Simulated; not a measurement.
# Y3Co9, a composed functional: a self-consistent calculation at fixed positions

Program: an electronic-structure code (development build), plane waves with its own PAW datasets. The cell matches entry 2310314 of the Crystallography Open Database, at 1.027 times its volume per atom.

## Input

Lengths are in Å, energies in eV and positions fractional. Keys for the starting density, mixing and convergence are left out.

```yaml
crystal:
  lattice:
    - [2.53250733, 1.46214462, 8.20626208]
    - [-2.53250733, 1.46214462, 8.20626208]
    - [0.0, -2.92428924, 8.20626208]
  atoms:
    - { symbol: "Y", position: [0.0, 0.0, 0.0] }
    - { symbol: Co, position: [0.5, 0.5, 0.5] }
    - { symbol: "Y", position: [0.1399, 0.1399, 0.1399] }
    - { symbol: "Y", position: [0.8601, 0.8601, 0.8601] }
    - { symbol: Co, position: [0.3328, 0.3328, 0.3328] }
    - { symbol: Co, position: [0.6672, 0.6672, 0.6672] }
    - { symbol: Co, position: [0.5893, 0.0623, 0.5893] }
    - { symbol: Co, position: [0.5893, 0.5893, 0.0623] }
    - { symbol: Co, position: [0.0623, 0.5893, 0.5893] }
    - { symbol: Co, position: [0.4107, 0.9377, 0.4107] }
    - { symbol: Co, position: [0.9377, 0.4107, 0.4107] }
    - { symbol: Co, position: [0.4107, 0.4107, 0.9377] }
kpoints:
  mp_grid: { grid: [4, 4, 4], shift: [0.5, 0.5, 0.5] }
magnetization:
  spin_polarized: false
scf:
  occupations: { method: fermi_dirac }
  lower_state_search: "off"
hamiltonian:
  pseudopotentials: { kind: paw }
  xc: { exchange: r2scan, correlation: pbesol }
basis:
  ecutwfc: 500
```

## Result

- Free energy: -57818.4248 eV per cell, -4818.2021 eV per atom (its zero depends on the PAW datasets)
- Energy extrapolated to zero smearing: -57818.0615 eV per cell
- Valence electrons: 186
- k-points at the start of the run: 10
- Spin: not polarised

Electrons near each atom are the smooth valence density's integral over a sphere (radii in Å: Y 1.40, Co 1.39). The spheres may overlap, only waves up to 11 Å⁻¹ are summed, and the values aren't ionic charges.

| Atom | Electrons |
|---|---|
| Y 1 | 8.85 |
| Co 2 | 16.70 |
| Y 3 | 8.98 |
| Y 4 | 8.98 |
| Co 5 | 16.79 |
| Co 6 | 16.79 |
| Co 7 | 16.80 |
| Co 8 | 16.80 |
| Co 9 | 16.80 |
| Co 10 | 16.80 |
| Co 11 | 16.80 |
| Co 12 | 16.80 |

Long-wave Fourier components of the smooth valence density, as its integral over the cell times exp(-iG·r), in electrons:

| h k l | d, Å | Re | Im |
|---|---|---|---|
| 1 1 1 | 8.206 | 14.5 | 0.00 |
| 0 0 1 | 4.318 | -34.8 | 0.00 |
| 0 1 0 | 4.318 | -34.8 | 0.00 |
| 1 0 0 | 4.318 | -34.8 | 0.00 |
| 0 1 1 | 4.132 | -16.6 | 0.00 |
| 1 0 1 | 4.132 | -16.6 | 0.00 |
| 1 1 0 | 4.132 | -16.6 | 0.00 |
| 2 2 2 | 4.103 | -27.9 | 0.00 |
| 1 1 2 | 3.572 | 12.4 | 0.00 |
| 1 2 1 | 3.572 | 12.4 | 0.00 |
| 2 1 1 | 3.572 | 12.4 | 0.00 |
| 1 2 2 | 3.275 | -6.54 | 0.00 |
| 2 1 2 | 3.275 | -6.54 | 0.00 |
| 2 2 1 | 3.275 | -6.54 | 0.00 |

This state isn't known to be the ground state.
